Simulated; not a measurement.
# Sc2S2, PBE: a self-consistent calculation at fixed positions

Program: an electronic-structure code (development build), plane waves with its own PAW datasets. The cell is strained, with displaced atoms. It was generated, and needn't be a real material.

## Input

Lengths are in Å, energies in eV and positions fractional. Keys for the starting density, mixing and convergence are left out.

```yaml
crystal:
  lattice:
    - [-2.582402, 0.049955, 2.789582]
    - [2.512706, -0.00622, 2.719886]
    - [-0.056175, 5.118784, 0.043735]
  atoms:
    - { symbol: Sc, position: [0.984195, 0.01271, 0.510441] }
    - { symbol: Sc, position: [0.51908, 0.452591, 0.992548] }
    - { symbol: S, position: [0.972922, 0.01242, 0.998315] }
    - { symbol: S, position: [0.493512, 0.506854, 0.50229] }
kpoints:
  mp_grid: { grid: [5, 5, 4], shift: [0.5, 0.5, 0.5] }
magnetization:
  spin_polarized: false
scf:
  occupations: { method: fermi_dirac }
  lower_state_search: "off"
hamiltonian:
  pseudopotentials: { kind: paw }
  xc: pbe
basis:
  ecutwfc: 420
```

## Result

- Free energy: -6082.7649 eV per cell, -1520.6912 eV per atom (its zero depends on the PAW datasets)
- Energy extrapolated to zero smearing: -6082.7175 eV per cell
- Valence electrons: 34
- k-points at the start of the run: 50
- Spin: not polarised

Electrons near each atom are the smooth valence density's integral over a sphere (radii in Å: Sc 1.40, S 1.32). The spheres may overlap, only waves up to 11 Å⁻¹ are summed, and the values aren't ionic charges.

| Atom | Electrons |
|---|---|
| Sc 1 | 9.69 |
| Sc 2 | 9.78 |
| S 3 | 5.59 |
| S 4 | 5.54 |

Long-wave Fourier components of the smooth valence density, as its integral over the cell times exp(-iG·r), in electrons:

| h k l | d, Å | Re | Im |
|---|---|---|---|
| 0 0 1 | 5.117 | 0.02 | 1.11 |
| 1 0 0 | 3.789 | -0.04 | 2.16 |
| 0 1 0 | 3.692 | 0.30 | -2.94 |
| 1 0 1 | 3.085 | -7.42 | 0.86 |
| 1 0 -1 | 3.006 | -7.22 | 0.61 |
| 0 1 -1 | 3.001 | -7.17 | -1.84 |
| 0 1 1 | 2.987 | -6.92 | -1.59 |
| 1 1 0 | 2.754 | 16.3 | 1.37 |
| 0 0 2 | 2.559 | 14.6 | -0.22 |
| 1 -1 0 | 2.546 | 13.9 | -0.62 |
| 1 1 1 | 2.441 | -0.12 | 1.64 |
| 1 1 -1 | 2.409 | -0.01 | 0.33 |
| 1 -1 1 | 2.300 | -0.35 | -2.01 |
| 1 -1 -1 | 2.260 | -0.40 | -3.10 |

This state isn't known to be the ground state.
